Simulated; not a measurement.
# SnLuPd2, PBEsol with spin-orbit coupling: a self-consistent calculation at fixed positions

Program: an electronic-structure code (development build), plane waves with its own PAW datasets. The cell matches entry 1522423 of the Crystallography Open Database, at 0.977 times its volume per atom.

## Input

Lengths are in Å, energies in eV and positions fractional. Keys for the starting density, mixing and convergence are left out.

```yaml
crystal:
  lattice:
    - [0.0, 3.296698, 3.296698]
    - [3.296698, 0.0, 3.296698]
    - [3.296698, 3.296698, 0.0]
  atoms:
    - { symbol: Sn, position: [0.5, 0.5, 0.5] }
    - { symbol: Lu, position: [0.0, 0.0, 0.0] }
    - { symbol: Pd, position: [0.25, 0.25, 0.25] }
    - { symbol: Pd, position: [0.75, 0.75, 0.75] }
kpoints:
  mp_grid: { grid: [5, 5, 5], shift: [0.0, 0.0, 0.0] }
magnetization:
  noncollinear: true
  spin_orbit: true
scf:
  occupations: { method: fermi_dirac, width: 0.0708 }
hamiltonian:
  pseudopotentials: { kind: paw_fr }
  xc: pbesol
basis:
  ecutwfc: 420
```

## Result

- Free energy: -34401.0316 eV per cell, -8600.2579 eV per atom (its zero depends on the PAW datasets)
- Energy extrapolated to zero smearing: -34401.0137 eV per cell
- Valence electrons: 75
- k-points at the start of the run: 10
- Spin: spinor wavefunctions, with every site's spin moment under 0.01 μB

Electrons near each atom are the smooth valence density's integral over a sphere (radii in Å: Sn 1.40, Lu 1.40, Pd 1.40). The spheres may overlap, only waves up to 11 Å⁻¹ are summed, and the values aren't ionic charges.

| Atom | Electrons |
|---|---|
| Sn 1 | 12.39 |
| Lu 2 | 23.06 |
| Pd 3 | 17.40 |
| Pd 4 | 17.40 |

Long-wave Fourier components of the smooth valence density, as its integral over the cell times exp(-iG·r), in electrons:

| h k l | d, Å | Re | Im |
|---|---|---|---|
| 0 0 1 | 3.807 | 9.64 | 0.00 |
| 0 1 0 | 3.807 | 9.64 | 0.00 |
| 1 0 0 | 3.807 | 9.64 | 0.00 |
| 1 1 1 | 3.807 | 9.64 | 0.00 |
| 0 1 1 | 3.297 | 1.89 | 0.00 |
| 1 0 1 | 3.297 | 1.89 | 0.00 |
| 1 1 0 | 3.297 | 1.89 | 0.00 |
| 0 1 -1 | 2.331 | 38.8 | 0.00 |
| 1 0 -1 | 2.331 | 38.8 | 0.00 |
| 1 1 2 | 2.331 | 38.8 | 0.00 |
| 1 2 1 | 2.331 | 38.8 | 0.00 |
| 1 -1 0 | 2.331 | 38.8 | 0.00 |
| 2 1 1 | 2.331 | 38.8 | 0.00 |
| 0 1 2 | 1.988 | 7.30 | 0.00 |

This state isn't known to be the ground state.
